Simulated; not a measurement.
# Ga2F6, B3LYP: a self-consistent calculation at fixed positions

Program: an electronic-structure code (development build), plane waves with its own PAW datasets. The cell is strained, with displaced atoms. It was generated, and needn't be a real material.

## Input

Lengths are in Å, energies in eV and positions fractional. Keys for the starting density, mixing and convergence are left out.

```yaml
crystal:
  lattice:
    - [4.986897, 0.037969, -0.105868]
    - [-2.460566, 4.294435, 0.046868]
    - [-2.57395, 1.412771, 4.480632]
  atoms:
    - { symbol: Ga, position: [0.994528, 0.006846, 0.996672] }
    - { symbol: Ga, position: [0.510035, 0.501746, 0.507841] }
    - { symbol: F, position: [0.136474, 0.654761, 0.240686] }
    - { symbol: F, position: [0.362789, 0.267154, 0.251131] }
    - { symbol: F, position: [0.739747, 0.857733, 0.250379] }
    - { symbol: F, position: [0.857791, 0.358606, 0.744167] }
    - { symbol: F, position: [0.636575, 0.752203, 0.752888] }
    - { symbol: F, position: [0.254417, 0.150647, 0.752477] }
kpoints:
  mp_grid: { grid: [3, 3, 2], shift: [0, 0, 0] }
magnetization:
  spin_polarized: false
scf:
  occupations: { method: gaussian, width: 0.1548 }
hamiltonian:
  pseudopotentials: { kind: paw }
  xc: b3lyp
basis:
  ecutwfc: 420
```

## Result

The hybrid ran on the mesh above. Its free energy and density were then corrected to a 5×5×4 mesh, by adding the change that a BLYP run showed between the two meshes.

- Free energy: -12453.4392 eV per cell, -1556.6799 eV per atom (its zero depends on the PAW datasets)
- Valence electrons: 68
- k-points at the start of the run: 10
- Spin: not polarised

Electrons near each atom are the smooth valence density's integral over a sphere (radii in Å: Ga 1.40, F 0.96). The spheres may overlap, only waves up to 11 Å⁻¹ are summed, and the values aren't ionic charges.

| Atom | Electrons |
|---|---|
| Ga 1 | 13.19 |
| Ga 2 | 13.26 |
| F 3 | 6.80 |
| F 4 | 6.80 |
| F 5 | 6.78 |
| F 6 | 6.84 |
| F 7 | 6.80 |
| F 8 | 6.78 |

Long-wave Fourier components of the smooth valence density, as its integral over the cell times exp(-iG·r), in electrons:

| h k l | d, Å | Re | Im |
|---|---|---|---|
| 0 0 1 | 4.427 | 0.30 | 0.70 |
| 1 -1 -1 | 4.122 | 0.31 | 0.74 |
| 0 1 0 | 4.105 | -0.47 | -0.16 |
| 1 0 0 | 4.083 | -0.72 | 1.08 |
| 1 0 -1 | 3.699 | 25.7 | -0.47 |
| 0 1 1 | 3.613 | 26.3 | -0.18 |
| 1 -1 0 | 3.546 | 25.6 | 0.51 |
| 1 -1 -2 | 2.670 | 11.0 | -0.89 |
| 0 1 -1 | 2.634 | 10.5 | 0.19 |
| 1 0 1 | 2.591 | 11.2 | -0.81 |
| 1 1 0 | 2.507 | 3.29 | -0.24 |
| 2 -1 -1 | 2.492 | 3.54 | -0.40 |
| 1 -2 -1 | 2.474 | 2.40 | -0.49 |
| 1 0 -2 | 2.305 | 0.67 | 0.27 |

This state isn't known to be the ground state.
